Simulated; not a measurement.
# Ni4CeCd, PBE: a self-consistent calculation at fixed positions

Program: an electronic-structure code (development build), plane waves with its own PAW datasets. The cell matches entry 7222711 of the Crystallography Open Database, at 0.966 times its volume per atom.

## Input

Lengths are in Å, energies in eV and positions fractional. Keys for the starting density, mixing and convergence are left out.

```yaml
crystal:
  lattice:
    - [0.0, 3.49370637, 3.49370637]
    - [3.49370637, 0.0, 3.49370637]
    - [3.49370637, 3.49370637, 0.0]
  atoms:
    - { symbol: Ni, position: [0.62567, 0.62567, 0.62567] }
    - { symbol: Ni, position: [0.12299, 0.62567, 0.62567] }
    - { symbol: Ni, position: [0.62567, 0.62567, 0.12299] }
    - { symbol: Ni, position: [0.62567, 0.12299, 0.62567] }
    - { symbol: Ce, position: [0.25, 0.25, 0.25] }
    - { symbol: Cd, position: [0.0, 0.0, 0.0] }
kpoints:
  mp_grid: { grid: [5, 5, 5], shift: [0.0, 0.0, 0.0] }
magnetization:
  spin_polarized: true
scf:
  occupations: { method: fermi_dirac }
hamiltonian:
  pseudopotentials: { kind: paw }
  xc: pbe
basis:
  ecutwfc: 420
```

## Result

- Free energy: -38191.0222 eV per cell, -6365.1704 eV per atom (its zero depends on the PAW datasets)
- Energy extrapolated to zero smearing: -38190.9504 eV per cell
- Valence electrons: 104
- k-points at the start of the run: 10
- Spin: collinear, with every site's spin moment under 0.01 μB

Electrons near each atom are the smooth valence density's integral over a sphere (radii in Å: Ni 1.38, Ce 1.40, Cd 1.40). The spheres may overlap, only waves up to 11 Å⁻¹ are summed, and the values aren't ionic charges.

| Atom | Electrons |
|---|---|
| Ni 1 | 17.92 |
| Ni 2 | 17.92 |
| Ni 3 | 17.92 |
| Ni 4 | 17.92 |
| Ce 5 | 9.43 |
| Cd 6 | 18.84 |

Long-wave Fourier components of the smooth valence density, as the integral over the cell of the density times exp(-iG·r), in electrons:

| h k l | d, Å | Re | Im |
|---|---|---|---|
| 0 0 1 | 4.034 | -5.57 | 15.0 |
| 0 1 0 | 4.034 | -5.57 | 15.0 |
| 1 0 0 | 4.034 | -5.57 | 15.0 |
| 1 1 1 | 4.034 | -5.57 | -15.0 |
| 0 1 1 | 3.494 | 8.50 | 0.00 |
| 1 0 1 | 3.494 | 8.50 | 0.00 |
| 1 1 0 | 3.494 | 8.50 | 0.00 |
| 0 1 -1 | 2.470 | 14.5 | 0.00 |
| 1 0 -1 | 2.470 | 14.5 | 0.00 |
| 1 1 2 | 2.470 | 14.5 | 0.00 |
| 1 2 1 | 2.470 | 14.5 | 0.00 |
| 1 -1 0 | 2.470 | 14.5 | 0.00 |
| 2 1 1 | 2.470 | 14.5 | 0.00 |
| 0 1 2 | 2.107 | 25.3 | 17.2 |

This state isn't known to be the ground state. An open f shell has many self-consistent states, and a run often ends in a higher one.
